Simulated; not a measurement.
# Si2OK2Bi2, r2SCAN: a self-consistent calculation at fixed positions

Program: an electronic-structure code (development build), plane waves with its own PAW datasets. The cell is a known structure type with other elements put in, at an estimated volume. It was generated, and needn't be a real material.

## Input

Lengths are in Å, energies in eV and positions fractional. Keys for the starting density, mixing and convergence are left out.

```yaml
crystal:
  lattice:
    - [2.845334, 4.928259, 0.0]
    - [-2.845334, 4.928259, 0.0]
    - [0.0, 0.0, 7.671787]
  atoms:
    - { symbol: Si, position: [0.0, 0.0, 0.28] }
    - { symbol: Si, position: [0.0, 0.0, 0.72] }
    - { symbol: O, position: [0.0, 0.0, 0.5] }
    - { symbol: K, position: [0.3333, 0.3334, 0.5] }
    - { symbol: K, position: [0.6667, 0.6666, 0.5] }
    - { symbol: Bi, position: [0.3333, 0.3334, 0.0] }
    - { symbol: Bi, position: [0.6667, 0.6666, 0.0] }
kpoints:
  mp_grid: { grid: [4, 4, 3], shift: [0.0, 0.0, 0.5] }
magnetization:
  spin_polarized: false
scf:
  occupations: { method: methfessel_paxton, width: 0.1019 }
  lower_state_search: "off"
hamiltonian:
  pseudopotentials: { kind: paw }
  xc: r2scan
basis:
  ecutwfc: 500
```

## Result

- Free energy: -29751.3881 eV per cell, -4250.1983 eV per atom (its zero depends on the PAW datasets)
- Energy extrapolated to zero smearing: -29751.3861 eV per cell
- Valence electrons: 62
- k-points at the start of the run: 14
- Spin: not polarised

Electrons near each atom are the smooth valence density's integral over a sphere (radii in Å: Si 1.40, O 0.95, K 1.40, Bi 1.40). The spheres may overlap, only waves up to 11 Å⁻¹ are summed, and the values aren't ionic charges.

| Atom | Electrons |
|---|---|
| Si 1 | 3.62 |
| Si 2 | 3.62 |
| O 3 | 5.86 |
| K 4 | 7.83 |
| K 5 | 7.83 |
| Bi 6 | 12.71 |
| Bi 7 | 12.71 |

Long-wave Fourier components of the smooth valence density, as its integral over the cell times exp(-iG·r), in electrons:

| h k l | d, Å | Re | Im |
|---|---|---|---|
| 0 0 1 | 7.672 | 4.19 | 0.00 |
| 0 1 0 | 4.928 | -8.15 | 0.00 |
| 1 0 0 | 4.928 | -8.13 | 0.00 |
| 1 1 0 | 4.928 | -8.13 | 0.00 |
| 0 1 1 | 4.146 | -10.0 | 0.00 |
| 0 1 -1 | 4.146 | -10.0 | 0.00 |
| 1 0 1 | 4.146 | -10.0 | 0.00 |
| 1 0 -1 | 4.146 | -10.0 | 0.00 |
| 1 1 1 | 4.146 | -10.0 | 0.00 |
| 1 1 -1 | 4.146 | -10.0 | 0.00 |
| 0 0 2 | 3.836 | 32.7 | 0.00 |
| 0 1 2 | 3.027 | -10.4 | 0.00 |
| 0 1 -2 | 3.027 | -10.4 | 0.00 |
| 1 0 2 | 3.027 | -10.4 | 0.00 |

This state isn't known to be the ground state.
